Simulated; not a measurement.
# Dy2, HSE06: a self-consistent calculation at fixed positions

Program: an electronic-structure code (development build), plane waves with its own PAW datasets. The cell is a known structure type with other elements put in, at an estimated volume. It was generated, and needn't be a real material.

## Input

Lengths are in Å, energies in eV and positions fractional. Keys for the starting density, mixing and convergence are left out.

```yaml
crystal:
  lattice:
    - [1.800718, 3.118931, 0.0]
    - [-1.800718, 3.118931, 0.0]
    - [0.0, 0.0, 5.698171]
  atoms:
    - { symbol: Dy, position: [0.33333, 0.33334, 0.25], spin: 5.0 }
    - { symbol: Dy, position: [0.66666, 0.66667, 0.75], spin: 5.0 }
kpoints:
  mp_grid: { grid: [4, 4, 2], shift: [0, 0, 0] }
magnetization:
  spin_polarized: true
scf:
  occupations: { method: fermi_dirac }
hamiltonian:
  pseudopotentials: { kind: paw }
  xc: hse06
basis:
  ecutwfc: 420
```

## Result

The hybrid ran on the mesh above. Its free energy and density were then corrected to a 6×6×3 mesh, by adding the change that a PBE run showed between the two meshes.

- Free energy: -21212.7238 eV per cell, -10606.3619 eV per atom (its zero depends on the PAW datasets)
- Valence electrons: 40
- Spin: collinear
- Total spin moment of the cell: about 12.0 μB

Electrons near each atom are the smooth valence density's integral over a sphere (radii in Å: Dy 1.40). The spheres may overlap, only waves up to 11 Å⁻¹ are summed, and the values aren't ionic charges. The spin moments are the program's own, from other spheres that don't overlap.

| Atom | Electrons | Spin moment, μB |
|---|---|---|
| Dy 1 | 17.67 | 5.48 |
| Dy 2 | 17.67 | 5.48 |

Long-wave Fourier components of the smooth valence density, as its integral over the cell times exp(-iG·r), in electrons:

| h k l | d, Å | Re | Im |
|---|---|---|---|
| 0 1 0 | 3.119 | -12.7 | 0.00 |
| 1 0 0 | 3.119 | -12.7 | 0.00 |
| 1 1 0 | 3.119 | -12.7 | 0.00 |
| 0 0 2 | 2.849 | -23.9 | 0.00 |
| 0 1 1 | 2.736 | -20.0 | 0.00 |
| 0 1 -1 | 2.736 | 20.0 | 0.00 |
| 1 0 1 | 2.736 | -20.0 | 0.00 |
| 1 0 -1 | 2.736 | 20.0 | 0.00 |
| 1 1 1 | 2.736 | 20.0 | 0.00 |
| 1 1 -1 | 2.736 | -20.0 | 0.00 |
| 0 1 2 | 2.104 | 9.16 | 0.00 |
| 0 1 -2 | 2.104 | 9.16 | 0.00 |
| 1 0 2 | 2.104 | 9.17 | 0.00 |
| 1 0 -2 | 2.104 | 9.17 | 0.00 |

This state isn't known to be the ground state. A hybrid can settle in a wrong state on a partly filled d or f shell, so these values are doubtful.
